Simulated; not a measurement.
# Tl2Gd6Fe, a composed functional: a self-consistent calculation at fixed positions

Program: an electronic-structure code (development build), plane waves with its own PAW datasets. The cell is a known structure type with other elements put in, at an estimated volume. It was generated, and needn't be a real material.

## Input

Lengths are in Å, energies in eV and positions fractional. Keys for the starting density, mixing and convergence are left out.

```yaml
crystal:
  lattice:
    - [4.108422, 7.11599, 0.0]
    - [-4.108422, 7.11599, 0.0]
    - [0.0, 0.0, 4.164816]
  atoms:
    - { symbol: Tl, position: [0.3333, 0.3334, 0.5] }
    - { symbol: Tl, position: [0.6667, 0.6666, 0.5] }
    - { symbol: Gd, position: [0.23761, 0.76239, 0.5] }
    - { symbol: Gd, position: [0.76239, 0.0, 0.5] }
    - { symbol: Gd, position: [0.0, 0.23761, 0.5] }
    - { symbol: Gd, position: [0.59858, 0.40142, 0.0] }
    - { symbol: Gd, position: [0.40142, 0.0, 0.0] }
    - { symbol: Gd, position: [0.0, 0.59858, 0.0] }
    - { symbol: Fe, position: [0.0, 0.0, 0.0] }
kpoints:
  mp_grid: { grid: [3, 3, 4], shift: [0.0, 0.0, 0.0] }
magnetization:
  spin_polarized: false
scf:
  occupations: { method: fermi_dirac }
  lower_state_search: "off"
hamiltonian:
  pseudopotentials: { kind: paw }
  xc:
    exchange: { pbe: { weight: 1.0, kappa: 1.253, mu: 0.1588 } }
    correlation: lyp
basis:
  ecutwfc: 420
```

## Result

- Free energy: -82618.7233 eV per cell, -9179.8581 eV per atom (its zero depends on the PAW datasets)
- Energy extrapolated to zero smearing: -82616.3664 eV per cell
- Valence electrons: 150
- k-points at the start of the run: 12
- Spin: not polarised

Electrons near each atom are the smooth valence density's integral over a sphere (radii in Å: Tl 1.40, Gd 1.40, Fe 1.40). The spheres may overlap, only waves up to 11 Å⁻¹ are summed, and the values aren't ionic charges.

| Atom | Electrons |
|---|---|
| Tl 1 | 11.51 |
| Tl 2 | 11.51 |
| Gd 3 | 15.97 |
| Gd 4 | 15.97 |
| Gd 5 | 15.97 |
| Gd 6 | 15.86 |
| Gd 7 | 15.86 |
| Gd 8 | 15.86 |
| Fe 9 | 15.63 |

Long-wave Fourier components of the smooth valence density, as its integral over the cell times exp(-iG·r), in electrons:

| h k l | d, Å | Re | Im |
|---|---|---|---|
| 0 1 0 | 7.116 | 12.0 | 0.00 |
| 1 1 0 | 7.116 | 12.0 | 0.00 |
| 1 0 0 | 7.116 | 12.0 | 0.00 |
| 0 0 1 | 4.165 | -5.17 | 0.00 |
| 1 2 0 | 4.108 | 3.71 | -3.53 |
| 1 -1 0 | 4.108 | 3.71 | -3.53 |
| 2 1 0 | 4.108 | 3.71 | 3.53 |
| 0 1 1 | 3.594 | -0.62 | 0.00 |
| 0 1 -1 | 3.594 | -0.62 | 0.00 |
| 1 1 1 | 3.594 | -0.63 | 0.00 |
| 1 1 -1 | 3.594 | -0.63 | 0.00 |
| 1 0 1 | 3.594 | -0.63 | 0.00 |
| 1 0 -1 | 3.594 | -0.63 | 0.00 |
| 0 2 0 | 3.558 | 12.5 | 0.00 |

This state isn't known to be the ground state.
